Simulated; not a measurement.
# Ni3In, PBE0: a self-consistent calculation at fixed positions

Program: an electronic-structure code (development build), plane waves with its own PAW datasets. The cell is a known structure type with other elements put in, at an estimated volume. It was generated, and needn't be a real material.

## Input

Lengths are in Å, energies in eV and positions fractional. Keys for the starting density, mixing and convergence are left out.

```yaml
crystal:
  lattice:
    - [3.896612, 0.0, 0.0]
    - [0.0, 3.896612, 0.0]
    - [0.0, 0.0, 3.896612]
  atoms:
    - { symbol: Ni, position: [0.0, 0.5, 0.5], spin: 2.0 }
    - { symbol: Ni, position: [0.5, 0.0, 0.5], spin: 2.0 }
    - { symbol: Ni, position: [0.5, 0.5, 0.0], spin: 2.0 }
    - { symbol: In, position: [0.0, 0.0, 0.0] }
kpoints:
  mp_grid: { grid: [5, 5, 5], shift: [0, 0, 0] }
magnetization:
  spin_polarized: true
scf:
  occupations: { method: gaussian, width: 0.0284 }
hamiltonian:
  pseudopotentials: { kind: paw }
  xc: pbe0
basis:
  ecutwfc: 420
```

## Result

- Free energy: -23115.0635 eV per cell, -5778.7659 eV per atom (its zero depends on the PAW datasets)
- Energy extrapolated to zero smearing: -23115.0630 eV per cell
- Valence electrons: 67
- k-points at the start of the run: 10
- Spin: collinear
- Total spin moment of the cell: about 2.3 μB

Electrons near each atom are the smooth valence density's integral over a sphere (radii in Å: Ni 1.38, In 1.40). The spheres may overlap, only waves up to 11 Å⁻¹ are summed, and the values aren't ionic charges. The spin moments are the program's own, from other spheres that don't overlap.

| Atom | Electrons | Spin moment, μB |
|---|---|---|
| Ni 1 | 17.43 | 0.84 |
| Ni 2 | 17.43 | 0.84 |
| Ni 3 | 17.43 | 0.84 |
| In 4 | 11.61 | -0.05 |

Long-wave Fourier components of the smooth valence density, as the integral over the cell of the density times exp(-iG·r), in electrons:

| h k l | d, Å | Re | Im |
|---|---|---|---|
| 0 0 1 | 3.897 | -5.91 | 0.00 |
| 0 1 0 | 3.897 | -5.91 | 0.00 |
| 1 0 0 | 3.897 | -5.91 | 0.00 |
| 0 1 1 | 2.755 | -6.12 | 0.00 |
| 0 1 -1 | 2.755 | -6.12 | 0.00 |
| 1 0 1 | 2.755 | -6.12 | 0.00 |
| 1 0 -1 | 2.755 | -6.12 | 0.00 |
| 1 1 0 | 2.755 | -6.12 | 0.00 |
| 1 -1 0 | 2.755 | -6.12 | 0.00 |
| 1 1 1 | 2.250 | 40.0 | 0.00 |
| 1 1 -1 | 2.250 | 40.0 | 0.00 |
| 1 -1 1 | 2.250 | 40.0 | 0.00 |
| 1 -1 -1 | 2.250 | 40.0 | 0.00 |
| 0 0 2 | 1.948 | 35.4 | 0.00 |

This state isn't known to be the ground state.
